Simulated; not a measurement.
# BaMg2Li2Si2, a composed functional: a self-consistent calculation at fixed positions

Program: an electronic-structure code (development build), plane waves with its own PAW datasets. The cell matches entry 8101152 of the Crystallography Open Database, at 0.980 times its volume per atom.

## Input

Lengths are in Å, energies in eV and positions fractional. Keys for the starting density, mixing and convergence are left out.

```yaml
crystal:
  lattice:
    - [2.273888, 3.938486, 0.0]
    - [-2.273888, 3.938486, 0.0]
    - [-2.273888, 1.312825, 8.626669]
  atoms:
    - { symbol: Ba, position: [0.0, 0.0, 0.0] }
    - { symbol: Mg, position: [0.86439, 0.27122, 0.59317] }
    - { symbol: Mg, position: [0.13561, 0.72878, 0.40683] }
    - { symbol: Li, position: [0.42941, 0.14118, 0.28823] }
    - { symbol: Li, position: [0.57059, 0.85882, 0.71177] }
    - { symbol: Si, position: [0.7579, 0.4842, 0.2737] }
    - { symbol: Si, position: [0.2421, 0.5158, 0.7263] }
kpoints:
  mp_grid: { grid: [3, 3, 1], shift: [0, 0, 0] }
magnetization:
  spin_polarized: false
scf:
  occupations: { method: fermi_dirac }
hamiltonian:
  pseudopotentials: { kind: paw }
  xc: { preset: r2scan0, exx: 0.35 }
basis:
  ecutwfc: 500
```

## Result

The hybrid ran on the mesh above. Its free energy and density were then corrected to a 5×5×2 mesh, by adding the change that an r2SCAN run showed between the two meshes.

- Free energy: -11507.5326 eV per cell, -1643.9332 eV per atom (its zero depends on the PAW datasets)
- Valence electrons: 44
- k-points at the start of the run: 4
- Spin: not polarised

Electrons near each atom are the smooth valence density's integral over a sphere (radii in Å: Ba 1.40, Mg 1.40, Li 1.40, Si 1.40). The spheres may overlap, only waves up to 11 Å⁻¹ are summed, and the values aren't ionic charges.

| Atom | Electrons |
|---|---|
| Ba 1 | 7.33 |
| Mg 2 | 8.95 |
| Mg 3 | 8.95 |
| Li 4 | 2.82 |
| Li 5 | 2.82 |
| Si 6 | 3.24 |
| Si 7 | 3.24 |

Long-wave Fourier components of the smooth valence density, as its integral over the cell times exp(-iG·r), in electrons:

| h k l | d, Å | Re | Im |
|---|---|---|---|
| 0 0 1 | 8.627 | -9.57 | 0.00 |
| 0 0 2 | 4.313 | 3.32 | 0.00 |
| 0 1 1 | 3.894 | 11.8 | 0.00 |
| 1 0 0 | 3.894 | 11.8 | 0.00 |
| 1 1 0 | 3.894 | 11.8 | 0.00 |
| 0 1 0 | 3.768 | 1.56 | 0.00 |
| 1 0 -1 | 3.768 | 1.54 | 0.00 |
| 1 1 1 | 3.768 | 1.54 | 0.00 |
| 0 1 2 | 3.364 | -8.02 | 0.00 |
| 1 0 1 | 3.364 | -8.00 | 0.00 |
| 1 1 -1 | 3.364 | -8.00 | 0.00 |
| 0 1 -1 | 3.134 | 0.27 | 0.00 |
| 1 0 -2 | 3.134 | 0.26 | 0.00 |
| 1 1 2 | 3.134 | 0.26 | 0.00 |

This state isn't known to be the ground state.
